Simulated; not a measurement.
# C12Sb2Na2, a composed functional: a self-consistent calculation at fixed positions

Program: an electronic-structure code (development build), plane waves with its own PAW datasets. The cell is a known structure type with other elements put in, at an estimated volume. It was generated, and needn't be a real material.

## Input

Lengths are in Å, energies in eV and positions fractional. Keys for the starting density, mixing and convergence are left out.

```yaml
crystal:
  lattice:
    - [4.846072, 0.0, 0.0]
    - [0.0, 4.846072, 0.0]
    - [0.0, 0.0, 8.123785]
  atoms:
    - { symbol: C, position: [0.2159, 0.3517, 0.1557] }
    - { symbol: C, position: [0.6483, 0.2159, 0.6557] }
    - { symbol: C, position: [0.7841, 0.6483, 0.1557] }
    - { symbol: C, position: [0.3517, 0.7841, 0.6557] }
    - { symbol: C, position: [0.7841, 0.6483, 0.8443] }
    - { symbol: C, position: [0.3517, 0.7841, 0.3443] }
    - { symbol: C, position: [0.2159, 0.3517, 0.8443] }
    - { symbol: C, position: [0.6483, 0.2159, 0.3443] }
    - { symbol: Sb, position: [0.0, 0.5, 0.0] }
    - { symbol: Sb, position: [0.5, 0.0, 0.5] }
    - { symbol: Na, position: [0.0, 0.0, 0.25] }
    - { symbol: Na, position: [0.0, 0.0, 0.75] }
    - { symbol: C, position: [0.7871, 0.1959, 0.0] }
    - { symbol: C, position: [0.8041, 0.7871, 0.5] }
    - { symbol: C, position: [0.2129, 0.8041, 0.0] }
    - { symbol: C, position: [0.1959, 0.2129, 0.5] }
kpoints:
  mp_grid: { grid: [4, 4, 3], shift: [0.5, 0.5, 0.5] }
magnetization:
  spin_polarized: false
scf:
  occupations: { method: cold, width: 0.1806 }
  lower_state_search: "off"
hamiltonian:
  pseudopotentials: { kind: paw }
  xc:
    exchange: { pbe: { weight: 1.0, kappa: 0.995, mu: 0.2142 } }
    correlation: pbe
total_charge: -1
basis:
  ecutwfc: 420
```

## Result

- Free energy: -18861.0181 eV per cell, -1178.8136 eV per atom (its zero depends on the PAW datasets)
- Energy extrapolated to zero smearing: -18861.0122 eV per cell
- Valence electrons: 97
- k-points at the start of the run: 8
- Spin: not polarised

Electrons near each atom are the smooth valence density's integral over a sphere (radii in Å: C 1.06, Sb 1.40, Na 1.40). The spheres may overlap, only waves up to 11 Å⁻¹ are summed, and the values aren't ionic charges.

| Atom | Electrons |
|---|---|
| C 1 | 3.60 |
| C 2 | 3.60 |
| C 3 | 3.60 |
| C 4 | 3.60 |
| C 5 | 3.60 |
| C 6 | 3.60 |
| C 7 | 3.60 |
| C 8 | 3.60 |
| Sb 9 | 16.14 |
| Sb 10 | 16.14 |
| Na 11 | 9.18 |
| Na 12 | 9.18 |
| C 13 | 3.59 |
| C 14 | 3.59 |
| C 15 | 3.59 |
| C 16 | 3.59 |

Long-wave Fourier components of the smooth valence density, as its integral over the cell times exp(-iG·r), in electrons:

| h k l | d, Å | Re | Im |
|---|---|---|---|
| 0 1 0 | 4.846 | 14.3 | 0.00 |
| 1 0 0 | 4.846 | 14.3 | 0.00 |
| 0 1 1 | 4.162 | -26.5 | 0.00 |
| 0 1 -1 | 4.162 | -26.5 | 0.00 |
| 1 0 1 | 4.162 | 26.5 | 0.00 |
| 1 0 -1 | 4.162 | 26.5 | 0.00 |
| 0 0 2 | 4.062 | 9.64 | 0.00 |
| 1 1 0 | 3.427 | -7.29 | 0.00 |
| 1 -1 0 | 3.427 | -7.29 | 0.00 |
| 1 1 1 | 3.157 | 0.38 | 0.00 |
| 1 1 -1 | 3.157 | 0.38 | 0.00 |
| 1 -1 1 | 3.157 | -0.38 | 0.00 |
| 1 -1 -1 | 3.157 | -0.38 | 0.00 |
| 0 1 2 | 3.113 | -9.55 | 0.00 |

This state isn't known to be the ground state.
